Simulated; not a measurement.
# Te2B6, LDA: a self-consistent calculation at fixed positions

Program: an electronic-structure code (development build), plane waves with its own PAW datasets. The cell is a known structure type with other elements put in, at an estimated volume. It was generated, and needn't be a real material.

## Input

Lengths are in Å, energies in eV and positions fractional. Keys for the starting density, mixing and convergence are left out.

```yaml
crystal:
  lattice:
    - [3.319402, 1.916457, 2.936617]
    - [-3.319402, 1.916457, 2.936617]
    - [0.0, -3.832913, 2.936617]
  atoms:
    - { symbol: Te, position: [0.2755, 0.2755, 0.2755] }
    - { symbol: Te, position: [0.7245, 0.7245, 0.7245] }
    - { symbol: B, position: [0.7963, 0.2414, 0.7963] }
    - { symbol: B, position: [0.7963, 0.7963, 0.2414] }
    - { symbol: B, position: [0.2414, 0.7963, 0.7963] }
    - { symbol: B, position: [0.2037, 0.7586, 0.2037] }
    - { symbol: B, position: [0.7586, 0.2037, 0.2037] }
    - { symbol: B, position: [0.2037, 0.2037, 0.7586] }
kpoints:
  mp_grid: { grid: [4, 4, 4], shift: [0.0, 0.0, 0.0] }
magnetization:
  spin_polarized: false
scf:
  occupations: { method: cold, width: 0.0127 }
  lower_state_search: "off"
hamiltonian:
  pseudopotentials: { kind: paw }
  xc: lda
basis:
  ecutwfc: 420
```

## Result

- Free energy: -14541.0691 eV per cell, -1817.6336 eV per atom (its zero depends on the PAW datasets)
- Energy extrapolated to zero smearing: -14541.0690 eV per cell
- Valence electrons: 50
- k-points at the start of the run: 13
- Spin: not polarised

Electrons near each atom are the smooth valence density's integral over a sphere (radii in Å: Te 1.40, B 1.15). The spheres may overlap, only waves up to 11 Å⁻¹ are summed, and the values aren't ionic charges.

| Atom | Electrons |
|---|---|
| Te 1 | 14.17 |
| Te 2 | 14.17 |
| B 3 | 2.52 |
| B 4 | 2.52 |
| B 5 | 2.52 |
| B 6 | 2.52 |
| B 7 | 2.52 |
| B 8 | 2.52 |

Long-wave Fourier components of the smooth valence density, as its integral over the cell times exp(-iG·r), in electrons:

| h k l | d, Å | Re | Im |
|---|---|---|---|
| 0 1 0 | 4.815 | -1.25 | 0.00 |
| 1 0 0 | 4.815 | -1.25 | 0.00 |
| 0 0 1 | 4.815 | -1.25 | 0.00 |
| 1 1 0 | 3.497 | -16.3 | 0.00 |
| 0 1 1 | 3.497 | -16.3 | 0.00 |
| 1 0 1 | 3.497 | -16.3 | 0.00 |
| 1 -1 0 | 3.319 | 17.5 | 0.00 |
| 0 1 -1 | 3.319 | 17.5 | 0.00 |
| 1 0 -1 | 3.319 | 17.5 | 0.00 |
| 1 1 1 | 2.937 | 12.6 | 0.00 |
| 1 1 -1 | 2.733 | -3.91 | 0.00 |
| 1 -1 1 | 2.733 | -3.91 | 0.00 |
| 1 -1 -1 | 2.733 | -3.91 | 0.00 |
| 0 2 0 | 2.407 | -18.4 | 0.00 |

This state isn't known to be the ground state.
